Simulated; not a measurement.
# As2Cu4, PBE: a self-consistent calculation at fixed positions

Program: an electronic-structure code (development build), plane waves with its own PAW datasets. The cell is a slab in vacuum. It was generated, and needn't be a real material.

## Input

Lengths are in Å, energies in eV and positions fractional. Keys for the starting density, mixing and convergence are left out.

```yaml
crystal:
  lattice:
    - [3.73651, 0.0, 0.0]
    - [-0.001554, 5.867744, 0.0]
    - [0.0, 0.0, 11.073071]
  atoms:
    - { symbol: As, position: [0.541348, 0.705071, 0.099028] }
    - { symbol: As, position: [0.975161, 0.319065, 0.273848] }
    - { symbol: Cu, position: [0.98197, 0.012152, 0.084975] }
    - { symbol: Cu, position: [0.485785, 0.977541, 0.258936] }
    - { symbol: Cu, position: [0.520102, 0.316297, 0.080717] }
    - { symbol: Cu, position: [0.005138, 0.687169, 0.221808] }
kpoints:
  mp_grid: { grid: [5, 3, 1], shift: [0.0, 0.5, 0.0] }
magnetization:
  spin_polarized: false
scf:
  occupations: { method: fermi_dirac, width: 0.0778 }
  lower_state_search: "off"
hamiltonian:
  pseudopotentials: { kind: paw }
  xc: pbe
basis:
  ecutwfc: 420
```

## Result

- Free energy: -36209.7631 eV per cell, -6034.9605 eV per atom (its zero depends on the PAW datasets)
- Energy extrapolated to zero smearing: -36209.7290 eV per cell
- Valence electrons: 106
- k-points at the start of the run: 8
- Spin: not polarised

Electrons near each atom are the smooth valence density's integral over a sphere (radii in Å: As 1.40, Cu 1.40). The spheres may overlap, only waves up to 11 Å⁻¹ are summed, and the values aren't ionic charges.

| Atom | Electrons |
|---|---|
| As 1 | 14.30 |
| As 2 | 13.90 |
| Cu 3 | 18.50 |
| Cu 4 | 18.47 |
| Cu 5 | 18.41 |
| Cu 6 | 18.99 |

Long-wave Fourier components of the smooth valence density, as its integral over the cell times exp(-iG·r), in electrons:

| h k l | d, Å | Re | Im |
|---|---|---|---|
| 0 0 1 | 11.073 | 44.0 | -78.0 |
| 0 1 0 | 5.868 | 11.7 | 1.99 |
| 0 0 2 | 5.537 | -24.3 | -42.6 |
| 0 1 1 | 5.185 | 9.82 | -8.79 |
| 0 1 -1 | 5.185 | -0.91 | 7.99 |
| 0 1 2 | 4.027 | 2.96 | -13.9 |
| 0 1 -2 | 4.027 | -7.23 | -7.85 |
| 1 0 0 | 3.736 | 0.31 | 6.58 |
| 0 0 3 | 3.691 | -3.65 | -3.03 |
| 1 0 1 | 3.540 | -3.57 | 0.53 |
| 1 0 -1 | 3.540 | -10.3 | 10.1 |
| 1 -1 0 | 3.152 | -2.55 | -6.67 |
| 1 1 0 | 3.151 | 0.20 | 3.47 |
| 0 1 3 | 3.124 | -7.23 | -14.5 |

This state isn't known to be the ground state.
